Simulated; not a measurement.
# Nb4HgAs2, LDA: a self-consistent calculation at fixed positions

Program: an electronic-structure code (development build), plane waves with its own PAW datasets. The cell is a known structure type with other elements put in, at an estimated volume. It was generated, and needn't be a real material.

## Input

Lengths are in Å, energies in eV and positions fractional. Keys for the starting density, mixing and convergence are left out.

```yaml
crystal:
  lattice:
    - [4.90407951, 0.0, 0.0]
    - [-2.45203925, 4.24706168, 0.0]
    - [0.0, -2.83137074, 8.30631321]
  atoms:
    - { symbol: Nb, position: [0.2075, 0.415, 0.6225], spin: 1, spin_axis: [0.11664, -0.63312, 0.76521] }
    - { symbol: Nb, position: [0.7925, 0.585, 0.3775], spin: 1, spin_axis: [0.92713, 0.18942, -0.32333] }
    - { symbol: Hg, position: [0.0, 0.0, 0.0] }
    - { symbol: As, position: [0.0933, 0.1866, 0.2799] }
    - { symbol: As, position: [0.9067, 0.8134, 0.7201] }
    - { symbol: Nb, position: [0.4019, 0.8038, 0.2057], spin: 1, spin_axis: [0.91219, 0.20588, -0.35428] }
    - { symbol: Nb, position: [0.5981, 0.1962, 0.7943], spin: 1, spin_axis: [0.48868, -0.8471, -0.20886] }
kpoints:
  mp_grid: { grid: [4, 5, 2], shift: [0.0, 0.5, 0.5] }
magnetization:
  noncollinear: true
  spin_orbit: false
scf:
  occupations: { method: fermi_dirac }
hamiltonian:
  pseudopotentials: { kind: paw }
  xc: lda
basis:
  ecutwfc: 420
```

## Result

- Free energy: -40833.4086 eV per cell, -5833.3441 eV per atom (its zero depends on the PAW datasets)
- Energy extrapolated to zero smearing: -40833.2705 eV per cell
- Valence electrons: 102
- k-points at the start of the run: 40
- Spin: spinor wavefunctions, with every site's spin moment under 0.01 μB

Electrons near each atom are the smooth valence density's integral over a sphere (radii in Å: Nb 1.40, Hg 1.40, As 1.40). The spheres may overlap, only waves up to 11 Å⁻¹ are summed, and the values aren't ionic charges.

| Atom | Electrons |
|---|---|
| Nb 1 | 11.02 |
| Nb 2 | 11.02 |
| Hg 3 | 18.87 |
| As 4 | 14.32 |
| As 5 | 14.32 |
| Nb 6 | 11.01 |
| Nb 7 | 11.01 |

Long-wave Fourier components of the smooth valence density, as its integral over the cell times exp(-iG·r), in electrons:

| h k l | d, Å | Re | Im |
|---|---|---|---|
| 0 0 1 | 8.306 | 2.93 | 0.00 |
| 0 1 -1 | 4.187 | 25.4 | 0.00 |
| 1 0 0 | 4.187 | 25.4 | 0.00 |
| 1 -1 0 | 4.187 | 25.4 | 0.00 |
| 0 0 2 | 4.153 | -21.5 | 0.00 |
| 0 1 0 | 4.020 | 15.0 | 0.00 |
| 1 0 -1 | 4.020 | 15.0 | 0.00 |
| 1 -1 1 | 4.020 | 15.0 | 0.00 |
| 0 1 -2 | 3.509 | -5.98 | 0.00 |
| 1 0 1 | 3.509 | -5.98 | 0.00 |
| 1 -1 -1 | 3.509 | -5.98 | 0.00 |
| 0 1 1 | 3.232 | 21.2 | 0.00 |
| 1 0 -2 | 3.232 | 21.2 | 0.00 |
| 1 -1 2 | 3.232 | 21.2 | 0.00 |

This state isn't known to be the ground state.
